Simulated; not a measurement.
# Be8, r2SCAN: a self-consistent calculation at fixed positions

Program: an electronic-structure code (development build), plane waves with its own PAW datasets. The cell is strained, with displaced atoms. It was generated, and needn't be a real material.

## Input

Lengths are in Å, energies in eV and positions fractional. Keys for the starting density, mixing and convergence are left out.

```yaml
crystal:
  lattice:
    - [2.231071, -0.078856, -3.544753]
    - [-2.303434, 4.023931, 0.040672]
    - [2.336964, 0.056436, 3.611819]
  atoms:
    - { symbol: Be, position: [0.020981, 0.3404, 0.270342] }
    - { symbol: Be, position: [0.061714, 0.85268, 0.312539] }
    - { symbol: Be, position: [0.555231, 0.338141, 0.808984] }
    - { symbol: Be, position: [0.589129, 0.87278, 0.811387] }
    - { symbol: Be, position: [0.447677, 0.173627, 0.215262] }
    - { symbol: Be, position: [0.450439, 0.667062, 0.217999] }
    - { symbol: Be, position: [0.925367, 0.128435, 0.691118] }
    - { symbol: Be, position: [0.968456, 0.667663, 0.703658] }
kpoints:
  mp_grid: { grid: [5, 5, 5], shift: [0.0, 0.5, 0.0] }
magnetization:
  spin_polarized: false
scf:
  occupations: { method: fermi_dirac }
  lower_state_search: "off"
hamiltonian:
  pseudopotentials: { kind: paw }
  xc: r2scan
basis:
  ecutwfc: 500
```

## Result

- Free energy: -746.0514 eV per cell, -93.2564 eV per atom (its zero depends on the PAW datasets)
- Energy extrapolated to zero smearing: -746.0429 eV per cell
- Valence electrons: 16
- k-points at the start of the run: 63
- Spin: not polarised

Electrons near each atom are the smooth valence density's integral over a sphere (radii in Å: Be 1.31). The spheres may overlap, only waves up to 11 Å⁻¹ are summed, and the values aren't ionic charges.

| Atom | Electrons |
|---|---|
| Be 1 | 2.36 |
| Be 2 | 2.35 |
| Be 3 | 2.28 |
| Be 4 | 2.40 |
| Be 5 | 2.32 |
| Be 6 | 2.30 |
| Be 7 | 2.42 |
| Be 8 | 2.28 |

Long-wave Fourier components of the smooth valence density, as its integral over the cell times exp(-iG·r), in electrons:

| h k l | d, Å | Re | Im |
|---|---|---|---|
| 0 1 0 | 4.010 | 0.46 | -0.06 |
| 1 0 -1 | 3.575 | 0.38 | 0.01 |
| 0 0 1 | 3.524 | -0.01 | -0.11 |
| 0 1 -1 | 3.493 | -0.05 | -0.57 |
| 1 -1 0 | 3.471 | -0.13 | -0.04 |
| 1 0 0 | 3.395 | 0.10 | 0.36 |
| 1 -1 -1 | 2.720 | -0.03 | 0.04 |
| 1 1 -1 | 2.620 | 0.28 | 0.02 |
| 1 -1 1 | 2.283 | -0.08 | 0.08 |
| 0 1 1 | 2.217 | -0.06 | 0.01 |
| 1 -2 0 | 2.216 | 0.09 | 0.03 |
| 0 2 -1 | 2.194 | -0.06 | -0.09 |
| 1 1 0 | 2.157 | 0.07 | 0.12 |
| 1 0 -2 | 2.082 | 0.01 | 0.07 |

This state isn't known to be the ground state.
